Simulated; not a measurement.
# Pb2F2Cl2, BLYP: a self-consistent calculation at fixed positions

Program: an electronic-structure code (development build), plane waves with its own PAW datasets. The cell is a slab in vacuum. It was generated, and needn't be a real material.

## Input

Lengths are in Å, energies in eV and positions fractional. Keys for the starting density, mixing and convergence are left out.

```yaml
crystal:
  lattice:
    - [4.099191, 0.0, 0.0]
    - [0.296648, -7.110108, 0.0]
    - [0.0, 0.0, 19.36076206]
  atoms:
    - { symbol: Pb, position: [0.260356, 0.234006, 0.45157439] }
    - { symbol: Pb, position: [0.734113, 0.823748, 0.5609677] }
    - { symbol: F, position: [0.774528, 0.055268, 0.43903231] }
    - { symbol: F, position: [0.290625, 0.996382, 0.54699714] }
    - { symbol: Cl, position: [0.2641, 0.649938, 0.44748098] }
    - { symbol: Cl, position: [0.760908, 0.305951, 0.55545965] }
kpoints:
  mp_grid: { grid: [5, 3, 1], shift: [0.5, 0.0, 0.0] }
magnetization:
  spin_polarized: false
scf:
  occupations: { method: gaussian, width: 0.0278 }
  lower_state_search: "off"
hamiltonian:
  pseudopotentials: { kind: paw }
  xc: blyp
efield:
  axis: 3
  dipole_correction: true
  amplitude: -0.143
basis:
  ecutwfc: 420
```

## Result

- Free energy: -27664.1439 eV per cell, -4610.6906 eV per atom (its zero depends on the PAW datasets)
- Energy extrapolated to zero smearing: -27664.1439 eV per cell
- Valence electrons: 56
- k-points at the start of the run: 8
- Spin: not polarised

Electrons near each atom are the smooth valence density's integral over a sphere (radii in Å: Pb 1.40, F 0.96, Cl 1.28). The spheres may overlap, only waves up to 11 Å⁻¹ are summed, and the values aren't ionic charges.

| Atom | Electrons |
|---|---|
| Pb 1 | 11.76 |
| Pb 2 | 11.72 |
| F 3 | 6.66 |
| F 4 | 6.69 |
| Cl 5 | 6.12 |
| Cl 6 | 6.18 |

Long-wave Fourier components of the smooth valence density, as its integral over the cell times exp(-iG·r), in electrons:

| h k l | d, Å | Re | Im |
|---|---|---|---|
| 0 0 1 | 19.361 | -52.0 | 0.52 |
| 0 0 2 | 9.680 | 40.9 | -0.77 |
| 0 1 0 | 7.110 | 13.8 | -4.27 |
| 0 1 1 | 6.674 | -17.4 | 5.77 |
| 0 1 -1 | 6.674 | -8.33 | 2.61 |
| 0 0 3 | 6.454 | -25.4 | 0.64 |
| 0 1 2 | 5.731 | 18.4 | -6.84 |
| 0 1 -2 | 5.731 | 1.94 | -1.02 |
| 0 0 4 | 4.840 | 8.97 | -0.20 |
| 0 1 3 | 4.779 | -16.9 | 7.29 |
| 0 1 -3 | 4.779 | 4.24 | -0.37 |
| 1 0 0 | 4.096 | -2.21 | 0.17 |
| 1 0 1 | 4.007 | -3.34 | -0.38 |
| 1 0 -1 | 4.007 | 7.54 | 1.02 |

This state isn't known to be the ground state.
